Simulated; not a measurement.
# Bi2Ag2Eu2, r2SCAN +U: a self-consistent calculation at fixed positions

Program: an electronic-structure code (development build), plane waves with its own PAW datasets. The cell matches entry 7209318 of the Crystallography Open Database, at 0.971 times its volume per atom.

## Input

Lengths are in Å, energies in eV and positions fractional. Keys for the starting density, mixing and convergence are left out.

```yaml
crystal:
  lattice:
    - [4.82959596, 0.0, 0.0]
    - [-2.41479798, 4.18255686, 0.0]
    - [0.0, 0.0, 8.05988958]
  atoms:
    - { symbol: Bi, position: [0.3333, 0.6667, 0.25] }
    - { symbol: Bi, position: [0.6666, 0.3333, 0.75] }
    - { symbol: Ag, position: [0.3333, 0.6667, 0.75] }
    - { symbol: Ag, position: [0.6666, 0.3333, 0.25] }
    - { symbol: Eu, position: [0.0, 0.0, 0.0] }
    - { symbol: Eu, position: [0.0, 0.0, 0.5] }
kpoints:
  mp_grid: { grid: [4, 4, 3], shift: [0.0, 0.0, 0.5] }
magnetization:
  spin_polarized: true
scf:
  occupations: { method: methfessel_paxton, width: 0.0314 }
hamiltonian:
  pseudopotentials: { kind: paw }
  xc: r2scan
  hubbard:
    projectors: all-electron-ortho-atomic
    sites: [{ species: Eu, l: f, u_eff: 3.21 }]
basis:
  ecutwfc: 500
```

## Result

- Free energy: -57594.1242 eV per cell, -9599.0207 eV per atom (its zero depends on the PAW datasets)
- Energy extrapolated to zero smearing: -57594.1241 eV per cell
- Valence electrons: 102
- k-points at the start of the run: 14
- Spin: collinear
- Total spin moment of the cell: about 14.1 μB

Electrons near each atom are the smooth valence density's integral over a sphere (radii in Å: Bi 1.40, Ag 1.40, Eu 1.40). The spheres may overlap, only waves up to 11 Å⁻¹ are summed, and the values aren't ionic charges. The spin moments are the program's own, from other spheres that don't overlap.

| Atom | Electrons | Spin moment, μB |
|---|---|---|
| Bi 1 | 13.07 | -0.04 |
| Bi 2 | 13.07 | -0.04 |
| Ag 3 | 18.14 | -0.01 |
| Ag 4 | 18.14 | -0.01 |
| Eu 5 | 14.84 | 6.98 |
| Eu 6 | 14.84 | 6.98 |

Long-wave Fourier components of the smooth valence density, as its integral over the cell times exp(-iG·r), in electrons:

| h k l | d, Å | Re | Im |
|---|---|---|---|
| 0 1 0 | 4.183 | -1.30 | 0.00 |
| 1 0 0 | 4.183 | -1.32 | -0.01 |
| 1 -1 0 | 4.183 | -1.32 | -0.01 |
| 0 0 2 | 4.030 | -26.4 | 0.00 |
| 0 1 1 | 3.712 | -8.11 | 0.00 |
| 0 1 -1 | 3.712 | 8.11 | 0.00 |
| 1 0 1 | 3.712 | 8.11 | 0.00 |
| 1 0 -1 | 3.712 | -8.11 | 0.00 |
| 1 -1 1 | 3.712 | -8.11 | 0.00 |
| 1 -1 -1 | 3.712 | 8.11 | 0.00 |
| 0 1 2 | 2.902 | 38.9 | 0.00 |
| 0 1 -2 | 2.902 | 38.9 | 0.00 |
| 1 0 2 | 2.902 | 39.0 | 0.01 |
| 1 0 -2 | 2.902 | 39.0 | 0.01 |

This state isn't known to be the ground state.
